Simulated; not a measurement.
# K2CeAlF6, PBE: a self-consistent calculation at fixed positions

Program: an electronic-structure code (development build), plane waves with its own PAW datasets. The cell is a known structure type with other elements put in, at an estimated volume. It was generated, and needn't be a real material.

## Input

Lengths are in Å, energies in eV and positions fractional. Keys for the starting density, mixing and convergence are left out.

```yaml
crystal:
  lattice:
    - [0.0, 4.113538, 4.113538]
    - [4.113538, 0.0, 4.113538]
    - [4.113538, 4.113538, 0.0]
  atoms:
    - { symbol: K, position: [0.25, 0.25, 0.25] }
    - { symbol: K, position: [0.75, 0.75, 0.75] }
    - { symbol: Ce, position: [0.5, 0.5, 0.5] }
    - { symbol: Al, position: [0.0, 0.0, 0.0] }
    - { symbol: F, position: [0.7689, 0.2311, 0.2311] }
    - { symbol: F, position: [0.2311, 0.7689, 0.2311] }
    - { symbol: F, position: [0.2311, 0.7689, 0.7689] }
    - { symbol: F, position: [0.7689, 0.2311, 0.7689] }
    - { symbol: F, position: [0.2311, 0.2311, 0.7689] }
    - { symbol: F, position: [0.7689, 0.7689, 0.2311] }
kpoints:
  mp_grid: { grid: [4, 4, 4], shift: [0.0, 0.0, 0.0] }
magnetization:
  spin_polarized: false
scf:
  occupations: { method: fermi_dirac }
  lower_state_search: "off"
hamiltonian:
  pseudopotentials: { kind: paw }
  xc: pbe
basis:
  ecutwfc: 420
```

## Result

- Free energy: -15046.9629 eV per cell, -1504.6963 eV per atom (its zero depends on the PAW datasets)
- Energy extrapolated to zero smearing: -15046.7070 eV per cell
- Valence electrons: 75
- k-points at the start of the run: 8
- Spin: not polarised

Electrons near each atom are the smooth valence density's integral over a sphere (radii in Å: K 1.40, Ce 1.40, Al 1.40, F 0.96). The spheres may overlap, only waves up to 11 Å⁻¹ are summed, and the values aren't ionic charges.

| Atom | Electrons |
|---|---|
| K 1 | 7.91 |
| K 2 | 7.91 |
| Ce 3 | 9.82 |
| Al 4 | 3.51 |
| F 5 | 6.78 |
| F 6 | 6.78 |
| F 7 | 6.78 |
| F 8 | 6.78 |
| F 9 | 6.78 |
| F 10 | 6.78 |

Long-wave Fourier components of the smooth valence density, as its integral over the cell times exp(-iG·r), in electrons:

| h k l | d, Å | Re | Im |
|---|---|---|---|
| 0 0 1 | 4.750 | -2.03 | 0.00 |
| 0 1 0 | 4.750 | -2.03 | 0.00 |
| 1 0 0 | 4.750 | -2.03 | 0.00 |
| 1 1 1 | 4.750 | -2.03 | 0.00 |
| 0 1 1 | 4.114 | 8.15 | 0.00 |
| 1 0 1 | 4.114 | 8.15 | 0.00 |
| 1 1 0 | 4.114 | 8.15 | 0.00 |
| 0 1 -1 | 2.909 | 4.51 | 0.00 |
| 1 0 -1 | 2.909 | 4.51 | 0.00 |
| 1 1 2 | 2.909 | 4.51 | 0.00 |
| 1 2 1 | 2.909 | 4.51 | 0.00 |
| 1 -1 0 | 2.909 | 4.51 | 0.00 |
| 2 1 1 | 2.909 | 4.51 | 0.00 |
| 0 1 2 | 2.481 | -4.31 | 0.00 |

This state isn't known to be the ground state.
